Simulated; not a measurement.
# Hf4Zn8, a composed functional: a self-consistent calculation at fixed positions

Program: an electronic-structure code (development build), plane waves with its own PAW datasets. The cell is strained, with displaced atoms. It was generated, and needn't be a real material.

## Input

Lengths are in Å, energies in eV and positions fractional. Keys for the starting density, mixing and convergence are left out.

```yaml
crystal:
  lattice:
    - [-4.164328, 7.093222, 3.62028]
    - [3.756937, -0.197799, 3.608487]
    - [3.593725, 3.278603, -0.034587]
  atoms:
    - { symbol: Hf, position: [0.005145, 0.980935, 0.012314] }
    - { symbol: Hf, position: [0.50282, 0.513759, 0.972996] }
    - { symbol: Hf, position: [0.134271, 0.345227, 0.290699] }
    - { symbol: Hf, position: [0.637121, 0.869105, 0.255777] }
    - { symbol: Zn, position: [0.308081, 0.951643, 0.629677] }
    - { symbol: Zn, position: [0.828125, 0.465514, 0.649621] }
    - { symbol: Zn, position: [0.036182, 0.671578, 0.660358] }
    - { symbol: Zn, position: [0.549675, 0.163883, 0.633728] }
    - { symbol: Zn, position: [0.319715, 0.972097, 0.104453] }
    - { symbol: Zn, position: [0.829666, 0.47564, 0.089876] }
    - { symbol: Zn, position: [0.291172, 0.453354, 0.666719] }
    - { symbol: Zn, position: [0.82886, 0.000902, 0.5873] }
kpoints:
  mp_grid: { grid: [2, 4, 5], shift: [0.5, 0.5, 0.5] }
magnetization:
  spin_polarized: false
scf:
  occupations: { method: gaussian, width: 0.1405 }
  lower_state_search: "off"
hamiltonian:
  pseudopotentials: { kind: paw }
  xc: { exchange: { pbe: 0.32, slater: 0.68 }, correlation: pbe }
basis:
  ecutwfc: 420
```

## Result

- Free energy: -87969.8995 eV per cell, -7330.8250 eV per atom (its zero depends on the PAW datasets)
- Energy extrapolated to zero smearing: -87969.8421 eV per cell
- Valence electrons: 200
- k-points at the start of the run: 20
- Spin: not polarised

Electrons near each atom are the smooth valence density's integral over a sphere (radii in Å: Hf 1.40, Zn 1.40). The spheres may overlap, only waves up to 11 Å⁻¹ are summed, and the values aren't ionic charges.

| Atom | Electrons |
|---|---|
| Hf 1 | 24.03 |
| Hf 2 | 23.97 |
| Hf 3 | 24.02 |
| Hf 4 | 23.93 |
| Zn 5 | 11.71 |
| Zn 6 | 11.93 |
| Zn 7 | 11.96 |
| Zn 8 | 11.55 |
| Zn 9 | 11.66 |
| Zn 10 | 11.87 |
| Zn 11 | 11.67 |
| Zn 12 | 11.68 |

Long-wave Fourier components of the smooth valence density, as its integral over the cell times exp(-iG·r), in electrons:

| h k l | d, Å | Re | Im |
|---|---|---|---|
| 1 0 0 | 8.631 | 5.04 | -1.05 |
| 0 1 0 | 4.408 | 3.01 | 0.71 |
| 0 1 1 | 4.340 | -3.58 | -2.93 |
| 2 0 0 | 4.316 | 14.6 | -9.72 |
| 1 -1 0 | 4.310 | 20.6 | 11.3 |
| 1 0 1 | 4.117 | -1.17 | -1.36 |
| 0 0 1 | 4.056 | 13.3 | -5.59 |
| 1 1 1 | 4.005 | 17.2 | 14.8 |
| 1 -1 -1 | 3.762 | -1.56 | -1.71 |
| 1 1 0 | 3.628 | -9.09 | -2.46 |
| 2 -1 0 | 3.470 | 0.90 | -8.15 |
| 2 0 1 | 3.449 | -3.62 | 10.8 |
| 1 0 -1 | 3.344 | -6.16 | 2.97 |
| 2 1 1 | 3.187 | 1.39 | -1.49 |

This state isn't known to be the ground state.
